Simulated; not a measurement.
# Li2Ga4Pd2, LDA: a self-consistent calculation at fixed positions

Program: an electronic-structure code (development build), plane waves with its own PAW datasets. The cell is strained, with displaced atoms. It was generated, and needn't be a real material.

## Input

Lengths are in Å, energies in eV and positions fractional. Keys for the starting density, mixing and convergence are left out.

```yaml
crystal:
  lattice:
    - [-3.119418, -0.026783, 3.126136]
    - [3.047412, 0.028044, 3.05413]
    - [0.054827, 6.212823, 0.001262]
  atoms:
    - { symbol: Li, position: [0.005151, 0.953881, 0.964521] }
    - { symbol: Li, position: [0.497031, 0.52537, 0.511313] }
    - { symbol: Ga, position: [0.977906, 0.557777, 0.273522] }
    - { symbol: Ga, position: [0.476904, 0.051244, 0.76145] }
    - { symbol: Ga, position: [0.059044, 0.470966, 0.758906] }
    - { symbol: Ga, position: [0.472436, 0.967978, 0.274413] }
    - { symbol: Pd, position: [0.050672, 0.044642, 0.512754], spin: 1, spin_axis: [-0.21645, -0.89389, 0.39256] }
    - { symbol: Pd, position: [0.473603, 0.508314, 0.010112], spin: 1, spin_axis: [-0.04499, 0.79505, -0.60487] }
kpoints:
  mp_grid: { grid: [4, 4, 3], shift: [0.0, 0.5, 0.5] }
magnetization:
  noncollinear: true
  spin_orbit: false
scf:
  occupations: { method: fermi_dirac }
hamiltonian:
  pseudopotentials: { kind: paw }
  xc: lda
basis:
  ecutwfc: 420
```

## Result

- Free energy: -28923.6536 eV per cell, -3615.4567 eV per atom (its zero depends on the PAW datasets)
- Energy extrapolated to zero smearing: -28923.6172 eV per cell
- Valence electrons: 94
- k-points at the start of the run: 24
- Spin: spinor wavefunctions, with every site's spin moment under 0.01 μB

Electrons near each atom are the smooth valence density's integral over a sphere (radii in Å: Li 1.40, Ga 1.40, Pd 1.40). The spheres may overlap, only waves up to 11 Å⁻¹ are summed, and the values aren't ionic charges.

| Atom | Electrons |
|---|---|
| Li 1 | 3.06 |
| Li 2 | 3.00 |
| Ga 3 | 12.05 |
| Ga 4 | 12.27 |
| Ga 5 | 12.31 |
| Ga 6 | 12.14 |
| Pd 7 | 17.56 |
| Pd 8 | 17.42 |

Long-wave Fourier components of the smooth valence density, as its integral over the cell times exp(-iG·r), in electrons:

| h k l | d, Å | Re | Im |
|---|---|---|---|
| 0 0 1 | 6.212 | -2.05 | 1.25 |
| 1 0 0 | 4.416 | -1.10 | -12.9 |
| 0 1 0 | 4.314 | -0.52 | -1.63 |
| 1 0 -1 | 3.620 | -26.6 | 0.15 |
| 1 0 1 | 3.579 | -16.6 | 3.21 |
| 0 1 1 | 3.565 | -11.2 | 4.80 |
| 0 1 -1 | 3.522 | -32.0 | 2.05 |
| 0 0 2 | 3.106 | -8.77 | 5.03 |
| 1 1 0 | 3.090 | -10.4 | -3.11 |
| 1 -1 0 | 3.082 | -6.21 | -1.63 |
| 1 -1 -1 | 2.781 | 5.39 | 0.76 |
| 1 1 1 | 2.767 | -0.74 | 8.36 |
| 1 1 -1 | 2.765 | 7.06 | 8.62 |
| 1 -1 1 | 2.742 | -3.10 | 4.14 |

This state isn't known to be the ground state.
